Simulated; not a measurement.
# Th6Ge4, r2SCAN: a self-consistent calculation at fixed positions

Program: an electronic-structure code (development build), plane waves with its own PAW datasets. The cell matches entry 1539178 of the Crystallography Open Database, at 1.040 times its volume per atom.

## Input

Lengths are in Å, energies in eV and positions fractional. Keys for the starting density, mixing and convergence are left out.

```yaml
crystal:
  lattice:
    - [8.05431, 0.0, 0.0]
    - [0.0, 8.05431, 0.0]
    - [0.0, 0.0, 4.248494]
  atoms:
    - { symbol: Th, position: [0.0, 0.0, 0.0] }
    - { symbol: Th, position: [0.5, 0.5, 0.0] }
    - { symbol: Th, position: [0.18, 0.68, 0.5] }
    - { symbol: Th, position: [0.32, 0.18, 0.5] }
    - { symbol: Th, position: [0.82, 0.32, 0.5] }
    - { symbol: Th, position: [0.68, 0.82, 0.5] }
    - { symbol: Ge, position: [0.39, 0.89, 0.0] }
    - { symbol: Ge, position: [0.11, 0.39, 0.0] }
    - { symbol: Ge, position: [0.61, 0.11, 0.0] }
    - { symbol: Ge, position: [0.89, 0.61, 0.0] }
kpoints:
  mp_grid: { grid: [3, 3, 4], shift: [0.0, 0.0, 0.0] }
magnetization:
  spin_polarized: false
scf:
  occupations: { method: fermi_dirac }
  lower_state_search: "off"
hamiltonian:
  pseudopotentials: { kind: paw }
  xc: r2scan
basis:
  ecutwfc: 500
```

## Result

- Free energy: -96686.2548 eV per cell, -9668.6255 eV per atom (its zero depends on the PAW datasets)
- Energy extrapolated to zero smearing: -96686.1182 eV per cell
- Valence electrons: 128
- k-points at the start of the run: 9
- Spin: not polarised

Electrons near each atom are the smooth valence density's integral over a sphere (radii in Å: Th 1.40, Ge 1.40). The spheres may overlap, only waves up to 11 Å⁻¹ are summed, and the values aren't ionic charges.

| Atom | Electrons |
|---|---|
| Th 1 | 8.55 |
| Th 2 | 8.55 |
| Th 3 | 8.50 |
| Th 4 | 8.50 |
| Th 5 | 8.50 |
| Th 6 | 8.50 |
| Ge 7 | 13.12 |
| Ge 8 | 13.12 |
| Ge 9 | 13.12 |
| Ge 10 | 13.12 |

Long-wave Fourier components of the smooth valence density, as its integral over the cell times exp(-iG·r), in electrons:

| h k l | d, Å | Re | Im |
|---|---|---|---|
| 1 1 0 | 5.695 | -18.7 | 0.00 |
| 1 -1 0 | 5.695 | -18.7 | 0.00 |
| 0 0 1 | 4.248 | 32.8 | 0.00 |
| 0 2 0 | 4.027 | 5.08 | 0.00 |
| 2 0 0 | 4.027 | 5.08 | 0.00 |
| 1 2 0 | 3.602 | 12.4 | 0.00 |
| 1 -2 0 | 3.602 | -12.4 | 0.00 |
| 2 1 0 | 3.602 | -12.4 | 0.00 |
| 2 -1 0 | 3.602 | 12.4 | 0.00 |
| 1 1 1 | 3.405 | -11.8 | 0.00 |
| 1 1 -1 | 3.405 | -11.8 | 0.00 |
| 1 -1 1 | 3.405 | -11.8 | 0.00 |
| 1 -1 -1 | 3.405 | -11.8 | 0.00 |
| 0 2 1 | 2.923 | 23.0 | 0.00 |

This state isn't known to be the ground state.
